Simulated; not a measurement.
# Ba2Sb4, a composed functional: a self-consistent calculation at fixed positions

Program: an electronic-structure code (development build), plane waves with its own PAW datasets. The cell is disordered. It was generated, and needn't be a real material.

## Input

Lengths are in Å, energies in eV and positions fractional. Keys for the starting density, mixing and convergence are left out.

```yaml
crystal:
  lattice:
    - [3.73958, 5.02907, 0.148219]
    - [-2.570399, 5.226917, -0.557533]
    - [-0.320518, 1.313411, 7.166083]
  atoms:
    - { symbol: Ba, position: [0.68131, 0.395066, 0.983539] }
    - { symbol: Ba, position: [0.923542, 0.469947, 0.449428] }
    - { symbol: Sb, position: [0.563217, 0.144368, 0.427405] }
    - { symbol: Sb, position: [0.160215, 0.880311, 0.219973] }
    - { symbol: Sb, position: [0.30788, 0.161048, 0.820408] }
    - { symbol: Sb, position: [0.035074, 0.741967, 0.867252] }
kpoints:
  mp_grid: { grid: [3, 4, 3], shift: [0.5, 0.5, 0.5] }
magnetization:
  spin_polarized: false
scf:
  occupations: { method: fermi_dirac }
  lower_state_search: "off"
hamiltonian:
  pseudopotentials: { kind: paw }
  xc: { exchange: { rpbe: 0.25, rpw86: 0.75 }, correlation: pbe }
basis:
  ecutwfc: 420
```

## Result

- Free energy: -38088.2678 eV per cell, -6348.0446 eV per atom (its zero depends on the PAW datasets)
- Energy extrapolated to zero smearing: -38088.2050 eV per cell
- Valence electrons: 80
- k-points at the start of the run: 18
- Spin: not polarised

Electrons near each atom are the smooth valence density's integral over a sphere (radii in Å: Ba 1.40, Sb 1.40). The spheres may overlap, only waves up to 11 Å⁻¹ are summed, and the values aren't ionic charges.

| Atom | Electrons |
|---|---|
| Ba 1 | 7.37 |
| Ba 2 | 7.35 |
| Sb 3 | 13.05 |
| Sb 4 | 13.01 |
| Sb 5 | 13.00 |
| Sb 6 | 13.02 |

Long-wave Fourier components of the smooth valence density, as the integral over the cell of the density times exp(-iG·r), in electrons:

| h k l | d, Å | Re | Im |
|---|---|---|---|
| 0 0 1 | 7.217 | 5.57 | 1.25 |
| 1 0 0 | 5.554 | 6.11 | -10.9 |
| 0 1 0 | 5.217 | 10.9 | -4.76 |
| 1 1 0 | 5.106 | -0.61 | 11.5 |
| 1 0 1 | 4.669 | 13.7 | -8.09 |
| 1 1 1 | 4.452 | 5.43 | -19.5 |
| 0 1 1 | 4.280 | 2.19 | 5.57 |
| 0 1 -1 | 4.178 | -5.61 | 15.2 |
| 1 0 -1 | 4.175 | 5.04 | -10.7 |
| 1 1 -1 | 3.932 | 14.2 | 12.5 |
| 0 0 2 | 3.608 | -2.48 | 26.1 |
| 1 0 2 | 3.199 | -6.49 | 19.7 |
| 1 -1 0 | 3.163 | -11.1 | -34.3 |
| 1 1 2 | 3.147 | -17.2 | -7.45 |

This state isn't known to be the ground state.
